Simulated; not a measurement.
# BrNd, r2SCAN: a self-consistent calculation at fixed positions

Program: an electronic-structure code (development build), plane waves with its own PAW datasets. The cell is a known structure type with other elements put in, at an estimated volume. It was generated, and needn't be a real material.

## Input

Lengths are in Å, energies in eV and positions fractional. Keys for the starting density, mixing and convergence are left out.

```yaml
crystal:
  lattice:
    - [0.0, 3.0819106, 3.0819106]
    - [3.0819106, 0.0, 3.0819106]
    - [3.0819106, 3.0819106, 0.0]
  atoms:
    - { symbol: Br, position: [0.5, 0.5, 0.5] }
    - { symbol: Nd, position: [0.0, 0.0, 0.0] }
kpoints:
  mp_grid: { grid: [5, 5, 5], shift: [0.0, 0.0, 0.0] }
magnetization:
  spin_polarized: false
scf:
  occupations: { method: fermi_dirac, width: 0.053 }
  lower_state_search: standard
hamiltonian:
  pseudopotentials: { kind: paw }
  xc: r2scan
basis:
  ecutwfc: 500
```

## Result

- Free energy: -10137.8688 eV per cell, -5068.9344 eV per atom (its zero depends on the PAW datasets)
- Energy extrapolated to zero smearing: -10137.8004 eV per cell
- Valence electrons: 21
- k-points at the start of the run: 63 (the crystal's symmetry wasn't imposed)
- Spin: not polarised

Electrons near each atom are the smooth valence density's integral over a sphere (radii in Å: Br 1.40, Nd 1.40). The spheres may overlap, only waves up to 11 Å⁻¹ are summed, and the values aren't ionic charges.

| Atom | Electrons |
|---|---|
| Br 1 | 6.20 |
| Nd 2 | 11.59 |

Long-wave Fourier components of the smooth valence density, as its integral over the cell times exp(-iG·r), in electrons:

| h k l | d, Å | Re | Im |
|---|---|---|---|
| 1 1 1 | 3.559 | 4.25 | 0.00 |
| 0 0 1 | 3.559 | 4.25 | 0.00 |
| 0 1 0 | 3.559 | 4.28 | 0.00 |
| 1 0 0 | 3.559 | 4.25 | 0.00 |
| 0 1 1 | 3.082 | 9.77 | 0.00 |
| 1 0 1 | 3.082 | 9.77 | 0.00 |
| 1 1 0 | 3.082 | 9.77 | 0.00 |
| 0 1 -1 | 2.179 | 5.17 | 0.00 |
| 1 0 -1 | 2.179 | 5.17 | 0.00 |
| 1 1 2 | 2.179 | 5.17 | 0.00 |
| 1 2 1 | 2.179 | 5.17 | 0.00 |
| 1 -1 0 | 2.179 | 5.17 | 0.00 |
| 2 1 1 | 2.179 | 5.17 | 0.00 |
| 0 1 2 | 1.859 | 2.24 | 0.00 |

This state isn't known to be the ground state.
